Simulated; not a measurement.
# Pb2Ti2O6, PBE +U: a self-consistent calculation at fixed positions

Program: an electronic-structure code (development build), plane waves with its own PAW datasets. The cell is a known structure type with other elements put in, at an estimated volume. It was generated, and needn't be a real material.

## Input

Lengths are in Å, energies in eV and positions fractional. Keys for the starting density, mixing and convergence are left out.

```yaml
crystal:
  lattice:
    - [2.42783998, -1.78996138, -4.46056565]
    - [0.0, 3.01634788, -4.46056565]
    - [3.54352029, 1.78996138, 4.46056565]
  atoms:
    - { symbol: Pb, position: [0.342, 0.342, 0.026] }
    - { symbol: Pb, position: [0.658, 0.658, 0.974] }
    - { symbol: Ti, position: [0.156, 0.156, 0.468] }
    - { symbol: Ti, position: [0.844, 0.844, 0.532] }
    - { symbol: O, position: [0.54, 0.97, 0.77] }
    - { symbol: O, position: [0.26, 0.54, 0.77] }
    - { symbol: O, position: [0.97, 0.26, 0.77] }
    - { symbol: O, position: [0.46, 0.03, 0.23] }
    - { symbol: O, position: [0.74, 0.46, 0.23] }
    - { symbol: O, position: [0.03, 0.74, 0.23] }
kpoints:
  mp_grid: { grid: [4, 4, 4], shift: [0.0, 0.0, 0.0] }
magnetization:
  spin_polarized: true
scf:
  occupations: { method: gaussian, width: 0.2342 }
hamiltonian:
  pseudopotentials: { kind: paw }
  xc: pbe
  hubbard:
    projectors: all-electron-ortho-atomic
    sites:
      - { species: Ti, l: d, u_eff: 2.77 }
      - { species: O, l: p, u_eff: 0.0 }
    v: [{ species: [Ti, O], l: [d, p], v: 1.51, r_cut: 2.609 }]
basis:
  ecutwfc: 420
```

## Result

- Free energy: -32211.3842 eV per cell, -3221.1384 eV per atom (its zero depends on the PAW datasets)
- Energy extrapolated to zero smearing: -32211.3377 eV per cell
- Valence electrons: 88
- k-points at the start of the run: 36 (the crystal's symmetry wasn't imposed)
- Spin: collinear
- Total spin moment of the cell: about 2.5 μB

Electrons near each atom are the smooth valence density's integral over a sphere (radii in Å: Pb 1.40, Ti 1.40, O 0.95). The spheres may overlap, only waves up to 11 Å⁻¹ are summed, and the values aren't ionic charges. The spin moments are the program's own, from other spheres that don't overlap.

| Atom | Electrons | Spin moment, μB |
|---|---|---|
| Pb 1 | 12.70 | 0.01 |
| Pb 2 | 12.70 | 0.01 |
| Ti 3 | 10.85 | 0.92 |
| Ti 4 | 10.85 | 0.92 |
| O 5 | 5.75 | -0.01 |
| O 6 | 5.75 | -0.02 |
| O 7 | 5.75 | -0.02 |
| O 8 | 5.75 | -0.01 |
| O 9 | 5.75 | -0.02 |
| O 10 | 5.75 | -0.02 |

Long-wave Fourier components of the smooth valence density, as the integral over the cell of the density times exp(-iG·r), in electrons:

| h k l | d, Å | Re | Im |
|---|---|---|---|
| 0 0 1 | 5.098 | 6.41 | 0.00 |
| 1 0 0 | 4.461 | -1.37 | 0.00 |
| 0 1 0 | 4.461 | -1.35 | 0.00 |
| 1 1 -1 | 4.461 | -1.40 | 0.00 |
| 1 0 -1 | 3.981 | -20.0 | 0.00 |
| 0 1 -1 | 3.981 | -19.9 | 0.00 |
| 1 1 0 | 3.981 | -19.9 | 0.00 |
| 1 0 1 | 2.957 | -15.2 | 0.00 |
| 0 1 1 | 2.957 | -15.3 | 0.00 |
| 1 1 -2 | 2.957 | -15.2 | 0.00 |
| 1 -1 0 | 2.692 | 15.5 | 0.00 |
| 2 1 -1 | 2.692 | 15.4 | 0.00 |
| 1 2 -1 | 2.692 | 15.4 | 0.00 |
| 1 0 -2 | 2.558 | -1.23 | 0.00 |

This state isn't known to be the ground state.
